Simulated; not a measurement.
# Sn2Sr4S8, a composed functional: a self-consistent calculation at fixed positions

Program: an electronic-structure code (development build), plane waves with its own PAW datasets. The cell is a crystal's, with a point defect. It was generated, and needn't be a real material.

## Input

Lengths are in Å, energies in eV and positions fractional. Keys for the starting density, mixing and convergence are left out.

```yaml
crystal:
  lattice:
    - [-10.404623, 0.135175, 0.022122]
    - [0.06182, -5.110334, 3.611197]
    - [-0.07788, 5.208394, 3.75079]
  atoms:
    - { symbol: Sn, position: [0.00923, 0.200277, 0.199943] }
    - { symbol: Sr, position: [0.487952, 0.213381, 0.188121] }
    - { symbol: Sr, position: [0.755696, 0.473222, 0.88692] }
    - { symbol: Sr, position: [0.254765, 0.867805, 0.46974] }
    - { symbol: Sn, position: [0.746823, 0.900169, 0.469462] }
    - { symbol: Sr, position: [0.258294, 0.455451, 0.925763] }
    - { symbol: S, position: [0.942371, 0.09722, 0.626969] }
    - { symbol: S, position: [0.066338, 0.648426, 0.077196] }
    - { symbol: S, position: [0.559323, 0.105977, 0.680129] }
    - { symbol: S, position: [0.441504, 0.647136, 0.083942] }
    - { symbol: S, position: [0.732946, 0.49818, 0.378112] }
    - { symbol: S, position: [0.262927, 0.388901, 0.491649] }
    - { symbol: S, position: [0.75335, 0.981224, 0.083] }
    - { symbol: S, position: [0.23188, 0.082455, 0.994109] }
kpoints:
  mp_grid: { grid: [2, 3, 3], shift: [0.0, 0.5, 0.0] }
magnetization:
  spin_polarized: false
scf:
  occupations: { method: cold, width: 0.2298 }
  lower_state_search: "off"
hamiltonian:
  pseudopotentials: { kind: paw }
  xc: { exchange: rpbe, correlation: lda }
total_charge: -2
basis:
  ecutwfc: 420
```

## Result

- Free energy: -33936.7656 eV per cell, -2424.0547 eV per atom (its zero depends on the PAW datasets)
- Energy extrapolated to zero smearing: -33936.7656 eV per cell
- Valence electrons: 118
- k-points at the start of the run: 10
- Spin: not polarised

Electrons near each atom are the smooth valence density's integral over a sphere (radii in Å: Sn 1.40, Sr 1.40, S 1.32). The spheres may overlap, only waves up to 11 Å⁻¹ are summed, and the values aren't ionic charges.

| Atom | Electrons |
|---|---|
| Sn 1 | 12.03 |
| Sr 2 | 8.06 |
| Sr 3 | 8.01 |
| Sr 4 | 8.00 |
| Sn 5 | 12.32 |
| Sr 6 | 8.69 |
| S 7 | 5.38 |
| S 8 | 5.47 |
| S 9 | 5.40 |
| S 10 | 5.59 |
| S 11 | 5.43 |
| S 12 | 5.45 |
| S 13 | 5.36 |
| S 14 | 5.53 |

Long-wave Fourier components of the smooth valence density, as its integral over the cell times exp(-iG·r), in electrons:

| h k l | d, Å | Re | Im |
|---|---|---|---|
| 1 0 0 | 10.402 | 2.97 | 2.05 |
| 0 0 1 | 6.068 | 4.57 | -16.5 |
| 0 1 0 | 5.917 | 7.17 | -12.6 |
| 1 0 1 | 5.285 | 0.47 | -14.1 |
| 2 0 0 | 5.201 | -19.5 | -0.42 |
| 1 0 -1 | 5.199 | 1.86 | -5.68 |
| 1 -1 0 | 5.170 | 7.40 | 12.2 |
| 0 1 -1 | 5.157 | -13.5 | -4.12 |
| 1 1 0 | 5.116 | -1.01 | 4.66 |
| 1 -1 1 | 4.670 | 2.86 | -7.29 |
| 1 1 -1 | 4.572 | 5.46 | -2.44 |
| 2 0 1 | 3.986 | 11.3 | -13.0 |
| 2 -1 0 | 3.930 | 4.88 | 16.0 |
| 2 0 -1 | 3.913 | 12.4 | 11.1 |

This state isn't known to be the ground state.
